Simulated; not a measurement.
# HgLa, PBE: a self-consistent calculation at fixed positions

Program: an electronic-structure code (development build), plane waves with its own PAW datasets. The cell matches entry 1523850 of the Crystallography Open Database, at 1.030 times its volume per atom.

## Input

Lengths are in Å, energies in eV and positions fractional. Keys for the starting density, mixing and convergence are left out.

```yaml
crystal:
  lattice:
    - [3.874517, 0.0, 0.0]
    - [0.0, 3.874517, 0.0]
    - [0.0, 0.0, 3.874517]
  atoms:
    - { symbol: Hg, position: [0.0, 0.0, 0.0] }
    - { symbol: La, position: [0.5, 0.5, 0.5] }
kpoints:
  mp_grid: { grid: [5, 5, 5], shift: [0.5, 0.5, 0.5] }
magnetization:
  spin_polarized: false
scf:
  occupations: { method: fermi_dirac, width: 0.0106 }
  lower_state_search: "off"
hamiltonian:
  pseudopotentials: { kind: paw }
  xc: pbe
basis:
  ecutwfc: 420
```

## Result

- Free energy: -20064.4893 eV per cell, -10032.2447 eV per atom (its zero depends on the PAW datasets)
- Energy extrapolated to zero smearing: -20064.4865 eV per cell
- Valence electrons: 31
- k-points at the start of the run: 10
- Spin: not polarised

Electrons near each atom are the smooth valence density's integral over a sphere (radii in Å: Hg 1.40, La 1.40). The spheres may overlap, only waves up to 11 Å⁻¹ are summed, and the values aren't ionic charges.

| Atom | Electrons |
|---|---|
| Hg 1 | 18.67 |
| La 2 | 8.20 |

Long-wave Fourier components of the smooth valence density, as its integral over the cell times exp(-iG·r), in electrons:

| h k l | d, Å | Re | Im |
|---|---|---|---|
| 0 0 1 | 3.874 | 9.25 | 0.00 |
| 0 1 0 | 3.874 | 9.25 | 0.00 |
| 1 0 0 | 3.874 | 9.25 | 0.00 |
| 0 1 1 | 2.740 | 14.8 | 0.00 |
| 0 1 -1 | 2.740 | 14.8 | 0.00 |
| 1 0 1 | 2.740 | 14.8 | 0.00 |
| 1 0 -1 | 2.740 | 14.8 | 0.00 |
| 1 1 0 | 2.740 | 14.8 | 0.00 |
| 1 -1 0 | 2.740 | 14.8 | 0.00 |
| 1 1 1 | 2.237 | 6.87 | 0.00 |
| 1 1 -1 | 2.237 | 6.87 | 0.00 |
| 1 -1 1 | 2.237 | 6.87 | 0.00 |
| 1 -1 -1 | 2.237 | 6.87 | 0.00 |
| 0 0 2 | 1.937 | 8.56 | 0.00 |

This state isn't known to be the ground state.
